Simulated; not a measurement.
# ZrCu2, r2SCAN: a self-consistent calculation at fixed positions

Program: an electronic-structure code (development build), plane waves with its own PAW datasets. The cell is a known structure type with other elements put in, then strained and with its atoms displaced. It was generated, and needn't be a real material.

## Input

Lengths are in Å, energies in eV and positions fractional. Keys for the starting density, mixing and convergence are left out.

```yaml
crystal:
  lattice:
    - [2.083724, 3.610346, 0.11658]
    - [-1.921579, 3.516731, 0.018081]
    - [0.086575, 0.068335, 3.42247]
  atoms:
    - { symbol: Zr, position: [0.0474, 0.985134, 0.985627] }
    - { symbol: Cu, position: [0.280725, 0.33599, 0.471468] }
    - { symbol: Cu, position: [0.675138, 0.67303, 0.468754] }
kpoints:
  mp_grid: { grid: [5, 5, 5], shift: [0.0, 0.0, 0.5] }
magnetization:
  spin_polarized: false
scf:
  occupations: { method: fermi_dirac }
  lower_state_search: "off"
hamiltonian:
  pseudopotentials: { kind: paw }
  xc: r2scan
basis:
  ecutwfc: 500
```

## Result

- Free energy: -17457.3469 eV per cell, -5819.1156 eV per atom (its zero depends on the PAW datasets)
- Energy extrapolated to zero smearing: -17457.3076 eV per cell
- Valence electrons: 50
- k-points at the start of the run: 63
- Spin: not polarised

Electrons near each atom are the smooth valence density's integral over a sphere (radii in Å: Zr 1.40, Cu 1.40). The spheres may overlap, only waves up to 11 Å⁻¹ are summed, and the values aren't ionic charges.

| Atom | Electrons |
|---|---|
| Zr 1 | 9.84 |
| Cu 2 | 18.95 |
| Cu 3 | 18.91 |

Long-wave Fourier components of the smooth valence density, as its integral over the cell times exp(-iG·r), in electrons:

| h k l | d, Å | Re | Im |
|---|---|---|---|
| 1 1 0 | 3.559 | -13.8 | -3.75 |
| 1 0 0 | 3.554 | -3.38 | -3.49 |
| 0 1 0 | 3.421 | -8.37 | 1.07 |
| 0 0 1 | 3.418 | -23.6 | -5.16 |
| 1 0 1 | 2.543 | 13.0 | 1.91 |
| 1 1 1 | 2.512 | 21.3 | 4.64 |
| 0 1 -1 | 2.447 | 16.7 | -2.70 |
| 1 1 -1 | 2.421 | 21.5 | -2.58 |
| 1 0 -1 | 2.391 | 12.1 | -1.99 |
| 0 1 1 | 2.390 | 16.8 | 2.79 |
| 2 1 0 | 2.082 | 23.8 | 3.65 |
| 1 2 0 | 2.002 | 25.2 | 1.46 |
| 1 -1 0 | 1.999 | 24.9 | 2.47 |
| 2 1 1 | 1.825 | -15.1 | -9.26 |

This state isn't known to be the ground state.
